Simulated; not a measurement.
# Sb4In3, r2SCAN: a self-consistent calculation at fixed positions

Program: an electronic-structure code (development build), plane waves with its own PAW datasets. The cell is a crystal's, with a point defect. It was generated, and needn't be a real material.

## Input

Lengths are in Å, energies in eV and positions fractional. Keys for the starting density, mixing and convergence are left out.

```yaml
crystal:
  lattice:
    - [-3.154428, -0.005206, 3.243293]
    - [3.207662, -6.492816, 3.306938]
    - [3.150139, 6.424882, 3.228593]
  atoms:
    - { symbol: Sb, position: [0.979303, 0.129093, 0.358603] }
    - { symbol: Sb, position: [0.021803, 0.615173, 0.896273] }
    - { symbol: Sb, position: [0.446304, 0.123912, 0.87047] }
    - { symbol: Sb, position: [0.484204, 0.61977, 0.369434] }
    - { symbol: In, position: [0.027268, 0.00141, 0.015581] }
    - { symbol: In, position: [0.963135, 0.517373, 0.533953] }
    - { symbol: In, position: [0.448582, 0.483304, 0.002019] }
kpoints:
  mp_grid: { grid: [4, 3, 3], shift: [0.0, 0.0, 0.0] }
magnetization:
  spin_polarized: false
scf:
  occupations: { method: fermi_dirac, width: 0.123 }
  lower_state_search: "off"
hamiltonian:
  pseudopotentials: { kind: paw }
  xc: r2scan
basis:
  ecutwfc: 500
```

## Result

- Free energy: -42829.5019 eV per cell, -6118.5003 eV per atom (its zero depends on the PAW datasets)
- Energy extrapolated to zero smearing: -42829.3907 eV per cell
- Valence electrons: 99
- k-points at the start of the run: 19
- Spin: not polarised

Electrons near each atom are the smooth valence density's integral over a sphere (radii in Å: Sb 1.40, In 1.40). The spheres may overlap, only waves up to 11 Å⁻¹ are summed, and the values aren't ionic charges.

| Atom | Electrons |
|---|---|
| Sb 1 | 13.02 |
| Sb 2 | 13.30 |
| Sb 3 | 13.14 |
| Sb 4 | 13.08 |
| In 5 | 11.61 |
| In 6 | 11.47 |
| In 7 | 11.66 |

Long-wave Fourier components of the smooth valence density, as its integral over the cell times exp(-iG·r), in electrons:

| h k l | d, Å | Re | Im |
|---|---|---|---|
| 0 1 0 | 7.499 | -12.5 | -1.17 |
| 0 0 1 | 7.395 | 14.1 | -1.19 |
| 0 1 -1 | 6.458 | 10.0 | 0.44 |
| 0 1 1 | 4.557 | 9.36 | -3.96 |
| 1 0 0 | 4.523 | 10.5 | -7.58 |
| 0 2 -1 | 3.916 | 11.7 | 0.08 |
| 1 1 0 | 3.914 | 8.34 | 0.56 |
| 1 0 1 | 3.895 | -3.15 | -10.4 |
| 0 1 -2 | 3.871 | -13.1 | 1.86 |
| 1 -1 0 | 3.833 | 8.92 | -1.40 |
| 1 0 -1 | 3.822 | -9.31 | -9.88 |
| 0 2 0 | 3.750 | 27.9 | -41.8 |
| 1 1 -1 | 3.708 | 20.3 | 46.8 |
| 1 -1 1 | 3.701 | 29.9 | -39.2 |

This state isn't known to be the ground state.
